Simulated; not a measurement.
# NSe6AgPAs, a composed functional: a self-consistent calculation at fixed positions

Program: an electronic-structure code (development build), plane waves with its own PAW datasets. The cell is a crystal's, with a point defect. It was generated, and needn't be a real material.

## Input

Lengths are in Å, energies in eV and positions fractional. Keys for the starting density, mixing and convergence are left out.

```yaml
crystal:
  lattice:
    - [6.104991, 0.103143, -0.150982]
    - [2.962854, -5.335629, 0.077013]
    - [2.10462, 0.217844, -7.012712]
  atoms:
    - { symbol: "N", position: [0.329169, 0.337722, 0.993474] }
    - { symbol: Se, position: [0.380997, 0.658902, 0.736428] }
    - { symbol: Se, position: [0.926775, 0.662327, 0.269531] }
    - { symbol: Ag, position: [0.637207, 0.679423, 0.003931] }
    - { symbol: Se, position: [0.725919, 0.045747, 0.758694] }
    - { symbol: Se, position: [0.22253, 0.050367, 0.257017] }
    - { symbol: P, position: [0.054752, 0.997251, 0.826142] }
    - { symbol: As, position: [0.937767, 0.012006, 0.158913] }
    - { symbol: Se, position: [0.561349, 0.319687, 0.269844] }
    - { symbol: Se, position: [0.107703, 0.331504, 0.745049] }
kpoints:
  mp_grid: { grid: [4, 4, 3], shift: [0.0, 0.0, 0.0] }
magnetization:
  spin_polarized: false
scf:
  occupations: { method: fermi_dirac }
  lower_state_search: "off"
hamiltonian:
  pseudopotentials: { kind: paw }
  xc: { exchange: rpbe, correlation: pbe }
total_charge: 2
basis:
  ecutwfc: 420
```

## Result

- Free energy: -46465.2219 eV per cell, -4646.5222 eV per atom (its zero depends on the PAW datasets)
- Energy extrapolated to zero smearing: -46465.1306 eV per cell
- Valence electrons: 138
- k-points at the start of the run: 26
- Spin: not polarised

Electrons near each atom are the smooth valence density's integral over a sphere (radii in Å: N 1.02, Se 1.40, Ag 1.40, P 1.39, As 1.40). The spheres may overlap, only waves up to 11 Å⁻¹ are summed, and the values aren't ionic charges.

| Atom | Electrons |
|---|---|
| N 1 | 4.12 |
| Se 2 | 14.96 |
| Se 3 | 14.79 |
| Ag 4 | 17.78 |
| Se 5 | 14.91 |
| Se 6 | 14.85 |
| P 7 | 5.34 |
| As 8 | 14.74 |
| Se 9 | 14.93 |
| Se 10 | 14.77 |

Long-wave Fourier components of the smooth valence density, as its integral over the cell times exp(-iG·r), in electrons:

| h k l | d, Å | Re | Im |
|---|---|---|---|
| 0 0 1 | 6.951 | 26.0 | -8.00 |
| 0 1 0 | 5.379 | 5.99 | 0.90 |
| 1 0 0 | 5.142 | 2.77 | 5.70 |
| 1 1 0 | 5.074 | 5.39 | -0.17 |
| 1 0 1 | 4.896 | 3.06 | 1.43 |
| 1 1 1 | 4.683 | 0.42 | -10.9 |
| 0 1 -1 | 4.369 | 2.53 | 17.9 |
| 0 1 1 | 4.148 | 0.53 | 1.00 |
| 1 1 -1 | 3.689 | -2.47 | -6.94 |
| 1 0 -1 | 3.643 | -10.5 | 19.7 |
| 0 0 2 | 3.475 | -57.7 | -3.14 |
| 1 0 2 | 3.390 | -15.6 | 5.41 |
| 1 1 2 | 3.266 | -13.0 | -25.3 |
| 1 -1 0 | 3.072 | 26.2 | 7.47 |

This state isn't known to be the ground state.
